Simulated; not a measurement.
# LuPd4, PBE: a self-consistent calculation at fixed positions

Program: an electronic-structure code (development build), plane waves with its own PAW datasets. The system is an isolated atom, molecule or cluster in a periodic box.

## Input

Lengths are in Å, energies in eV and positions fractional. Keys for the starting density, mixing and convergence are left out.

```yaml
crystal:
  lattice:
    - [14.95237, 0.0, 0.0]
    - [0.0, 15.320652, 0.0]
    - [0.0, 0.0, 13.246481]
  atoms:
    - { symbol: Lu, position: [0.464373254, 0.505211347, 0.591592582] }
    - { symbol: Pd, position: [0.361339609, 0.352653633, 0.592126888], spin: 1 }
    - { symbol: Pd, position: [0.527806747, 0.456213255, 0.407873112], spin: 1 }
    - { symbol: Pd, position: [0.564188964, 0.647346367, 0.585408716], spin: 1 }
    - { symbol: Pd, position: [0.638660391, 0.493280799, 0.562341478], spin: 1 }
kpoints:
  mp_grid: { grid: [1, 1, 1], shift: [0.0, 0.0, 0.0] }
magnetization:
  spin_polarized: true
scf:
  occupations: { method: fermi_dirac, width: 0.0874 }
hamiltonian:
  pseudopotentials: { kind: paw }
  xc: pbe
basis:
  ecutwfc: 420
```

## Result

- Free energy: -42616.0480 eV per cell, -8523.2096 eV per atom (its zero depends on the PAW datasets)
- Energy extrapolated to zero smearing: -42615.9860 eV per cell
- Valence electrons: 97
- k-points at the start of the run: 1
- Spin: collinear
- Total spin moment of the cell: about 0.3 μB

Electrons near each atom are the smooth valence density's integral over a sphere (radii in Å: Lu 1.40, Pd 1.40). The spheres may overlap, only waves up to 11 Å⁻¹ are summed, and the values aren't ionic charges. The spin moments are the program's own, from other spheres that don't overlap.

| Atom | Electrons | Spin moment, μB |
|---|---|---|
| Lu 1 | 22.88 | 0.00 |
| Pd 2 | 17.02 | 0.04 |
| Pd 3 | 17.06 | 0.02 |
| Pd 4 | 17.12 | 0.01 |
| Pd 5 | 17.15 | 0.01 |

Long-wave Fourier components of the smooth valence density, as its integral over the cell times exp(-iG·r), in electrons:

| h k l | d, Å | Re | Im |
|---|---|---|---|
| 0 1 0 | 15.321 | -80.4 | -4.82 |
| 1 0 0 | 14.952 | -80.2 | 4.62 |
| 0 0 1 | 13.246 | -81.2 | 28.9 |
| 1 1 0 | 10.701 | 52.7 | -6.41 |
| 1 -1 0 | 10.701 | 81.9 | -7.58 |
| 0 1 1 | 10.020 | 65.4 | -17.7 |
| 0 1 -1 | 10.020 | 69.7 | 25.1 |
| 1 0 1 | 9.915 | 70.2 | -26.8 |
| 1 0 -1 | 9.915 | 63.8 | 16.7 |
| 1 1 1 | 8.324 | -41.7 | 14.3 |
| 1 1 -1 | 8.324 | -46.9 | -0.97 |
| 1 -1 1 | 8.324 | -74.1 | 31.9 |
| 1 -1 -1 | 8.324 | -62.4 | -17.6 |
| 0 2 0 | 7.660 | 44.7 | 8.67 |

This state isn't known to be the ground state.
